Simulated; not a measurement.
# Sr2F2Cl2, PBE: a self-consistent calculation at fixed positions

Program: an electronic-structure code (development build), plane waves with its own PAW datasets. The cell is a crystal's, with a point defect. It was generated, and needn't be a real material.

## Input

Lengths are in Å, energies in eV and positions fractional. Keys for the starting density, mixing and convergence are left out.

```yaml
crystal:
  lattice:
    - [3.965203, 0.058847, -0.078711]
    - [0.058847, 4.092846, -0.029836]
    - [-0.132739, -0.050316, 6.654844]
  atoms:
    - { symbol: Sr, position: [0.281025, 0.191416, 0.175206] }
    - { symbol: Sr, position: [0.766549, 0.654538, 0.779582] }
    - { symbol: F, position: [0.784421, 0.198046, 0.982305] }
    - { symbol: Cl, position: [0.283197, 0.698815, 0.995347] }
    - { symbol: Cl, position: [0.199336, 0.280044, 0.615442] }
    - { symbol: F, position: [0.790165, 0.772929, 0.353428] }
kpoints:
  mp_grid: { grid: [5, 5, 3], shift: [0.5, 0.5, 0.5] }
magnetization:
  spin_polarized: false
scf:
  occupations: { method: fermi_dirac }
  lower_state_search: "off"
hamiltonian:
  pseudopotentials: { kind: paw }
  xc: pbe
basis:
  ecutwfc: 420
```

## Result

- Free energy: -10873.0200 eV per cell, -1812.1700 eV per atom (its zero depends on the PAW datasets)
- Energy extrapolated to zero smearing: -10873.0200 eV per cell
- Valence electrons: 48
- k-points at the start of the run: 38
- Spin: not polarised

Electrons near each atom are the smooth valence density's integral over a sphere (radii in Å: Sr 1.40, F 0.96, Cl 1.28). The spheres may overlap, only waves up to 11 Å⁻¹ are summed, and the values aren't ionic charges.

| Atom | Electrons |
|---|---|
| Sr 1 | 8.35 |
| Sr 2 | 8.34 |
| F 3 | 6.77 |
| Cl 4 | 6.68 |
| Cl 5 | 6.33 |
| F 6 | 6.65 |

Long-wave Fourier components of the smooth valence density, as its integral over the cell times exp(-iG·r), in electrons:

| h k l | d, Å | Re | Im |
|---|---|---|---|
| 0 0 1 | 6.650 | 9.26 | 0.34 |
| 0 1 0 | 4.091 | -0.89 | -0.46 |
| 1 0 0 | 3.962 | 2.86 | 2.87 |
| 0 1 -1 | 3.507 | 1.93 | 2.54 |
| 1 0 -1 | 3.464 | 1.40 | -1.68 |
| 0 1 1 | 3.463 | -0.01 | -9.28 |
| 1 0 1 | 3.346 | -4.99 | 0.96 |
| 0 0 2 | 3.325 | 0.72 | 0.82 |
| 1 1 0 | 2.888 | -7.96 | -0.23 |
| 1 -1 0 | 2.806 | 7.69 | 0.34 |
| 1 1 -1 | 2.687 | 7.74 | -3.27 |
| 1 1 1 | 2.612 | 13.4 | 1.89 |
| 1 -1 -1 | 2.602 | -8.56 | 4.94 |
| 0 1 -2 | 2.598 | 12.5 | -4.12 |

This state isn't known to be the ground state.
